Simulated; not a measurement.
# BrSn, a composed functional: a self-consistent calculation at fixed positions

Program: an electronic-structure code (development build), plane waves with its own PAW datasets. The cell is a known structure type with other elements put in, then strained and with its atoms displaced. It was generated, and needn't be a real material.

## Input

Lengths are in Å, energies in eV and positions fractional. Keys for the starting density, mixing and convergence are left out.

```yaml
crystal:
  lattice:
    - [0.003317, 3.060177, 3.056507]
    - [3.052984, 0.004029, 3.055795]
    - [3.054447, 3.060928, 0.002566]
  atoms:
    - { symbol: Br, position: [0.080356, 0.017062, 0.967878] }
    - { symbol: Sn, position: [0.22001, 0.232985, 0.291962] }
kpoints:
  mp_grid: { grid: [5, 5, 5], shift: [0.5, 0.5, 0.5] }
magnetization:
  spin_polarized: false
scf:
  occupations: { method: fermi_dirac }
  lower_state_search: "off"
hamiltonian:
  pseudopotentials: { kind: paw }
  xc: { exchange: r2scan, correlation: pbe }
basis:
  ecutwfc: 500
```

## Result

- Free energy: -8828.2673 eV per cell, -4414.1337 eV per atom (its zero depends on the PAW datasets)
- Energy extrapolated to zero smearing: -8828.2384 eV per cell
- Valence electrons: 21
- k-points at the start of the run: 63
- Spin: not polarised

Electrons near each atom are the smooth valence density's integral over a sphere (radii in Å: Br 1.40, Sn 1.40). The spheres may overlap, only waves up to 11 Å⁻¹ are summed, and the values aren't ionic charges.

| Atom | Electrons |
|---|---|
| Br 1 | 6.40 |
| Sn 2 | 12.35 |

Long-wave Fourier components of the smooth valence density, as its integral over the cell times exp(-iG·r), in electrons:

| h k l | d, Å | Re | Im |
|---|---|---|---|
| 1 1 1 | 3.532 | 3.10 | 7.78 |
| 0 0 1 | 3.528 | 1.21 | -8.19 |
| 1 0 0 | 3.526 | 4.80 | -10.7 |
| 0 1 0 | 3.525 | 4.55 | -9.55 |
| 1 0 1 | 3.058 | -5.39 | -0.28 |
| 1 1 0 | 3.055 | -5.51 | -4.11 |
| 0 1 1 | 3.052 | -5.18 | 1.57 |
| 2 1 1 | 2.163 | 6.36 | 0.31 |
| 1 1 2 | 2.162 | 6.81 | -1.58 |
| 0 1 -1 | 2.160 | 6.54 | 1.72 |
| 1 2 1 | 2.160 | 6.78 | 0.20 |
| 1 -1 0 | 2.159 | 6.83 | 0.02 |
| 1 0 -1 | 2.159 | 6.08 | 1.74 |
| 2 1 2 | 1.845 | 0.11 | -4.95 |

This state isn't known to be the ground state.
